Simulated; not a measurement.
# Ni4CeCd, a composed functional: a self-consistent calculation at fixed positions

Program: an electronic-structure code (development build), plane waves with its own PAW datasets. The cell is strained, with displaced atoms. It was generated, and needn't be a real material.

## Input

Lengths are in Å, energies in eV and positions fractional. Keys for the starting density, mixing and convergence are left out.

```yaml
crystal:
  lattice:
    - [0.054155, 3.574577, 3.611226]
    - [3.616256, 0.018236, 3.647145]
    - [3.697602, 3.691842, -0.06311]
  atoms:
    - { symbol: Ni, position: [0.611093, 0.633202, 0.62757] }
    - { symbol: Ni, position: [0.133071, 0.625387, 0.624892] }
    - { symbol: Ni, position: [0.625573, 0.631358, 0.126434] }
    - { symbol: Ni, position: [0.627026, 0.127063, 0.617793] }
    - { symbol: Ce, position: [0.245667, 0.242348, 0.262688] }
    - { symbol: Cd, position: [0.995375, 0.008944, 0.993895] }
kpoints:
  mp_grid: { grid: [5, 4, 4], shift: [0.0, 0.5, 0.0] }
magnetization:
  spin_polarized: false
scf:
  occupations: { method: methfessel_paxton, width: 0.025 }
  lower_state_search: standard
hamiltonian:
  pseudopotentials: { kind: paw }
  xc: { exchange: r2scan, correlation: pbe }
basis:
  ecutwfc: 500
```

## Result

- Free energy: -38236.5406 eV per cell, -6372.7568 eV per atom (its zero depends on the PAW datasets)
- Energy extrapolated to zero smearing: -38236.5405 eV per cell
- Valence electrons: 104
- k-points at the start of the run: 40
- Spin: not polarised

Electrons near each atom are the smooth valence density's integral over a sphere (radii in Å: Ni 1.38, Ce 1.40, Cd 1.40). The spheres may overlap, only waves up to 11 Å⁻¹ are summed, and the values aren't ionic charges.

| Atom | Electrons |
|---|---|
| Ni 1 | 17.63 |
| Ni 2 | 17.64 |
| Ni 3 | 17.59 |
| Ni 4 | 17.63 |
| Ce 5 | 9.38 |
| Cd 6 | 18.82 |

Long-wave Fourier components of the smooth valence density, as its integral over the cell times exp(-iG·r), in electrons:

| h k l | d, Å | Re | Im |
|---|---|---|---|
| 0 0 1 | 4.302 | -6.87 | 15.0 |
| 1 1 1 | 4.204 | -6.95 | -13.5 |
| 0 1 0 | 4.175 | -4.63 | 14.8 |
| 1 0 0 | 4.120 | -6.98 | 14.0 |
| 1 1 0 | 3.660 | 10.2 | -0.87 |
| 0 1 1 | 3.628 | 8.31 | -0.07 |
| 1 0 1 | 3.621 | 11.5 | 1.36 |
| 1 1 2 | 2.612 | 15.5 | 1.22 |
| 0 1 -1 | 2.610 | 15.4 | -0.07 |
| 1 0 -1 | 2.585 | 15.2 | 1.40 |
| 1 2 1 | 2.568 | 15.1 | -1.93 |
| 2 1 1 | 2.540 | 15.1 | -0.11 |
| 1 -1 0 | 2.517 | 14.7 | 3.70 |
| 1 1 -1 | 2.231 | 25.2 | -20.7 |

This state isn't known to be the ground state.
